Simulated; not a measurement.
# O2Rb2Hg, a composed functional: a self-consistent calculation at fixed positions

Program: an electronic-structure code (development build), plane waves with its own PAW datasets. The cell matches entry 1537429 of the Crystallography Open Database, at 0.990 times its volume per atom.

## Input

Lengths are in Å, energies in eV and positions fractional. Keys for the starting density, mixing and convergence are left out.

```yaml
crystal:
  lattice:
    - [0.0, 4.115619, 0.0]
    - [4.115619, 0.0, 0.0]
    - [2.05781, 2.05781, -7.070295]
  atoms:
    - { symbol: O, position: [0.138, 0.138, 0.724] }
    - { symbol: O, position: [0.862, 0.862, 0.276] }
    - { symbol: Rb, position: [0.338, 0.338, 0.324] }
    - { symbol: Rb, position: [0.662, 0.662, 0.676] }
    - { symbol: Hg, position: [0.0, 0.0, 0.0] }
kpoints:
  mp_grid: { grid: [3, 3, 2], shift: [0, 0, 0] }
magnetization:
  spin_polarized: false
scf:
  occupations: { method: gaussian, width: 0.1201 }
hamiltonian:
  pseudopotentials: { kind: paw }
  xc: { preset: r2scan0, exx: 0.298 }
basis:
  ecutwfc: 500
```

## Result

The hybrid ran on the mesh above. Its free energy and density were then corrected to a 5×5×3 mesh, by adding the change that an r2SCAN run showed between the two meshes.

- Free energy: -21516.2467 eV per cell, -4303.2493 eV per atom (its zero depends on the PAW datasets)
- Valence electrons: 50
- k-points at the start of the run: 8
- Spin: not polarised

Electrons near each atom are the smooth valence density's integral over a sphere (radii in Å: O 0.95, Rb 1.40, Hg 1.40). The spheres may overlap, only waves up to 11 Å⁻¹ are summed, and the values aren't ionic charges.

| Atom | Electrons |
|---|---|
| O 1 | 5.65 |
| O 2 | 5.65 |
| Rb 3 | 7.48 |
| Rb 4 | 7.48 |
| Hg 5 | 18.95 |

Long-wave Fourier components of the smooth valence density, as its integral over the cell times exp(-iG·r), in electrons:

| h k l | d, Å | Re | Im |
|---|---|---|---|
| 0 0 1 | 7.070 | 9.31 | 0.00 |
| 0 1 0 | 3.952 | 16.0 | 0.00 |
| 1 0 0 | 3.952 | 16.0 | 0.00 |
| 0 1 1 | 3.952 | 16.0 | 0.00 |
| 1 0 1 | 3.952 | 16.0 | 0.00 |
| 0 0 2 | 3.535 | -1.84 | 0.00 |
| 0 1 -1 | 3.100 | 13.4 | 0.00 |
| 1 0 -1 | 3.100 | 13.4 | 0.00 |
| 0 1 2 | 3.100 | 13.4 | 0.00 |
| 1 0 2 | 3.100 | 13.4 | 0.00 |
| 1 1 1 | 2.910 | 29.1 | 0.00 |
| 1 -1 0 | 2.910 | 29.1 | 0.00 |
| 1 1 0 | 2.691 | 6.68 | 0.00 |
| 1 1 2 | 2.691 | 6.68 | 0.00 |

This state isn't known to be the ground state.
